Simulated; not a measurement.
# SnTl2As2S5C, PBE: a self-consistent calculation at fixed positions

Program: an electronic-structure code (development build), plane waves with its own PAW datasets. The cell is a crystal's, with a point defect. It was generated, and needn't be a real material.

## Input

Lengths are in Å, energies in eV and positions fractional. Keys for the starting density, mixing and convergence are left out.

```yaml
crystal:
  lattice:
    - [6.554772, 0.048162, 0.028032]
    - [-3.235676, 5.678399, -0.008782]
    - [0.030063, 0.006482, 7.063743]
  atoms:
    - { symbol: Sn, position: [0.002236, 0.000468, 0.033796] }
    - { symbol: Tl, position: [0.321952, 0.663175, 0.40814] }
    - { symbol: Tl, position: [0.671687, 0.346037, 0.638286] }
    - { symbol: As, position: [0.348613, 0.665279, 0.931573] }
    - { symbol: As, position: [0.637079, 0.288991, 0.068695] }
    - { symbol: S, position: [0.214171, 0.321908, 0.780269] }
    - { symbol: S, position: [0.629861, 0.887493, 0.755859] }
    - { symbol: S, position: [0.135086, 0.766553, 0.750021] }
    - { symbol: C, position: [0.756338, 0.64488, 0.259357] }
    - { symbol: S, position: [0.361887, 0.174008, 0.251623] }
    - { symbol: S, position: [0.860673, 0.196229, 0.249996] }
kpoints:
  mp_grid: { grid: [3, 3, 3], shift: [0.5, 0.5, 0.5] }
magnetization:
  spin_polarized: false
scf:
  occupations: { method: fermi_dirac }
  lower_state_search: "off"
hamiltonian:
  pseudopotentials: { kind: paw }
  xc: pbe
basis:
  ecutwfc: 420
```

## Result

- Free energy: -43381.8940 eV per cell, -3943.8085 eV per atom (its zero depends on the PAW datasets)
- Energy extrapolated to zero smearing: -43381.8183 eV per cell
- Valence electrons: 104
- k-points at the start of the run: 14
- Spin: not polarised

Electrons near each atom are the smooth valence density's integral over a sphere (radii in Å: Sn 1.40, Tl 1.40, As 1.40, S 1.32, C 1.06). The spheres may overlap, only waves up to 11 Å⁻¹ are summed, and the values aren't ionic charges.

| Atom | Electrons |
|---|---|
| Sn 1 | 12.17 |
| Tl 2 | 11.15 |
| Tl 3 | 11.17 |
| As 4 | 14.41 |
| As 5 | 14.32 |
| S 6 | 5.34 |
| S 7 | 5.42 |
| S 8 | 5.31 |
| C 9 | 3.08 |
| S 10 | 5.52 |
| S 11 | 5.36 |

Long-wave Fourier components of the smooth valence density, as its integral over the cell times exp(-iG·r), in electrons:

| h k l | d, Å | Re | Im |
|---|---|---|---|
| 0 0 1 | 7.064 | 21.0 | 1.37 |
| 1 0 0 | 5.719 | -13.1 | -2.34 |
| 0 1 0 | 5.702 | -6.00 | -3.56 |
| 1 -1 0 | 5.647 | -9.60 | 2.32 |
| 1 0 1 | 4.463 | 7.22 | -2.12 |
| 0 1 1 | 4.441 | 2.21 | -8.18 |
| 0 1 -1 | 4.433 | 16.5 | 0.80 |
| 1 0 -1 | 4.427 | -0.96 | 2.44 |
| 1 -1 1 | 4.425 | 3.05 | -2.95 |
| 1 -1 -1 | 4.397 | 10.7 | 4.01 |
| 0 0 2 | 3.532 | 5.52 | -2.52 |
| 1 1 0 | 3.309 | 38.0 | 4.54 |
| 2 -1 0 | 3.277 | 37.6 | -0.98 |
| 1 -2 0 | 3.268 | 38.2 | 0.16 |

This state isn't known to be the ground state.
